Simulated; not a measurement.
# IrCe2In8, a composed functional: a self-consistent calculation at fixed positions

Program: an electronic-structure code (development build), plane waves with its own PAW datasets. The cell is a slab in vacuum. It was generated, and needn't be a real material.

## Input

Lengths are in Å, energies in eV and positions fractional. Keys for the starting density, mixing and convergence are left out.

```yaml
crystal:
  lattice:
    - [4.597058, 0.0, 0.0]
    - [0.138794, -11.913589, 0.0]
    - [0.0, 0.0, 19.59832521]
  atoms:
    - { symbol: Ir, position: [0.994855, 0.471151, 0.4528293] }
    - { symbol: Ce, position: [0.99735, 0.807962, 0.45718914] }
    - { symbol: Ce, position: [0.985653, 0.194155, 0.43576288] }
    - { symbol: In, position: [0.520937, 0.988563, 0.43371053] }
    - { symbol: In, position: [0.962334, 0.010744, 0.56628947] }
    - { symbol: In, position: [0.956316, 0.599899, 0.5615897] }
    - { symbol: In, position: [0.521716, 0.604689, 0.44523072] }
    - { symbol: In, position: [0.038136, 0.370238, 0.55831794] }
    - { symbol: In, position: [0.526649, 0.402719, 0.45294036] }
    - { symbol: In, position: [0.454261, 0.816591, 0.56124601] }
    - { symbol: In, position: [0.518035, 0.191821, 0.56363154] }
kpoints:
  mp_grid: { grid: [4, 2, 1], shift: [0.5, 0.0, 0.0] }
magnetization:
  spin_polarized: false
scf:
  occupations: { method: fermi_dirac, width: 0.0274 }
  lower_state_search: "off"
hamiltonian:
  pseudopotentials: { kind: paw }
  xc: { exchange: { rpw86: 0.89, b88: 0.11 }, correlation: pbe }
efield:
  axis: 3
  dipole_correction: true
basis:
  ecutwfc: 420
```

## Result

- Free energy: -70405.7272 eV per cell, -6400.5207 eV per atom (its zero depends on the PAW datasets)
- Energy extrapolated to zero smearing: -70405.6977 eV per cell
- Valence electrons: 145
- k-points at the start of the run: 4
- Spin: not polarised

Electrons near each atom are the smooth valence density's integral over a sphere (radii in Å: Ir 1.40, Ce 1.40, In 1.40). The spheres may overlap, only waves up to 11 Å⁻¹ are summed, and the values aren't ionic charges.

| Atom | Electrons |
|---|---|
| Ir 1 | 16.36 |
| Ce 2 | 9.37 |
| Ce 3 | 9.29 |
| In 4 | 11.51 |
| In 5 | 11.41 |
| In 6 | 11.52 |
| In 7 | 11.70 |
| In 8 | 11.70 |
| In 9 | 12.05 |
| In 10 | 11.44 |
| In 11 | 11.43 |

Long-wave Fourier components of the smooth valence density, as its integral over the cell times exp(-iG·r), in electrons:

| h k l | d, Å | Re | Im |
|---|---|---|---|
| 0 0 1 | 19.598 | -133 | -1.39 |
| 0 1 0 | 11.914 | -12.7 | -4.45 |
| 0 1 1 | 10.180 | 12.6 | 9.04 |
| 0 1 -1 | 10.180 | 13.0 | -1.40 |
| 0 0 2 | 9.799 | 101 | 2.93 |
| 0 1 2 | 7.568 | -12.7 | -12.0 |
| 0 1 -2 | 7.568 | -13.1 | 7.65 |
| 0 0 3 | 6.533 | -58.2 | -4.72 |
| 0 2 0 | 5.957 | 16.0 | 6.66 |
| 0 1 3 | 5.728 | 12.5 | 13.4 |
| 0 1 -3 | 5.728 | 12.5 | -13.2 |
| 0 2 1 | 5.699 | -13.4 | -13.4 |
| 0 2 -1 | 5.699 | -16.1 | -0.05 |
| 0 2 2 | 5.090 | 8.85 | 19.2 |

This state isn't known to be the ground state.
